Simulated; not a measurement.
# Ni2Pr2, PBE: a self-consistent calculation at fixed positions

Program: an electronic-structure code (development build), plane waves with its own PAW datasets. The cell matches entry 1534001 of the Crystallography Open Database, at 1.041 times its volume per atom.

## Input

Lengths are in Å, energies in eV and positions fractional. Keys for the starting density, mixing and convergence are left out.

```yaml
crystal:
  lattice:
    - [1.94142546, 5.3432659, 0.0]
    - [1.94142546, -5.3432659, 0.0]
    - [0.0, 0.0, -4.42847931]
  atoms:
    - { symbol: Ni, position: [0.0724, 0.9276, 0.25] }
    - { symbol: Ni, position: [0.9276, 0.0724, 0.75] }
    - { symbol: Pr, position: [0.36178, 0.63822, 0.25] }
    - { symbol: Pr, position: [0.63822, 0.36178, 0.75] }
kpoints:
  mp_grid: { grid: [5, 5, 4], shift: [0.0, 0.0, 0.5] }
magnetization:
  spin_polarized: true
scf:
  occupations: { method: fermi_dirac }
hamiltonian:
  pseudopotentials: { kind: paw }
  xc: pbe
basis:
  ecutwfc: 420
```

## Result

- Free energy: -25549.8193 eV per cell, -6387.4548 eV per atom (its zero depends on the PAW datasets)
- Energy extrapolated to zero smearing: -25549.6121 eV per cell
- Valence electrons: 62
- k-points at the start of the run: 18
- Spin: collinear
- Total spin moment of the cell: about 4.6 μB

Electrons near each atom are the smooth valence density's integral over a sphere (radii in Å: Ni 1.38, Pr 1.40). The spheres may overlap, only waves up to 11 Å⁻¹ are summed, and the values aren't ionic charges. The spin moments are the program's own, from other spheres that don't overlap.

| Atom | Electrons | Spin moment, μB |
|---|---|---|
| Ni 1 | 17.51 | -0.14 |
| Ni 2 | 17.51 | -0.14 |
| Pr 3 | 10.47 | 2.13 |
| Pr 4 | 10.47 | 2.13 |

Long-wave Fourier components of the smooth valence density, as its integral over the cell times exp(-iG·r), in electrons:

| h k l | d, Å | Re | Im |
|---|---|---|---|
| 1 -1 0 | 5.343 | 17.0 | 0.00 |
| 1 0 0 | 3.649 | 17.4 | 0.00 |
| 0 1 0 | 3.649 | 17.4 | 0.00 |
| 1 -1 1 | 3.410 | -9.76 | 0.00 |
| 1 -1 -1 | 3.410 | 9.76 | 0.00 |
| 1 0 1 | 2.816 | -19.4 | 0.00 |
| 1 0 -1 | 2.816 | 19.4 | 0.00 |
| 0 1 1 | 2.816 | 19.4 | 0.00 |
| 0 1 -1 | 2.816 | -19.4 | 0.00 |
| 2 -2 0 | 2.672 | -15.3 | 0.00 |
| 2 -1 0 | 2.625 | 13.0 | 0.00 |
| 1 -2 0 | 2.625 | 13.0 | 0.00 |
| 2 -2 1 | 2.288 | -24.7 | 0.00 |
| 2 -2 -1 | 2.288 | 24.7 | 0.00 |

This state isn't known to be the ground state. An open f shell has many self-consistent states, and a run often ends in a higher one.
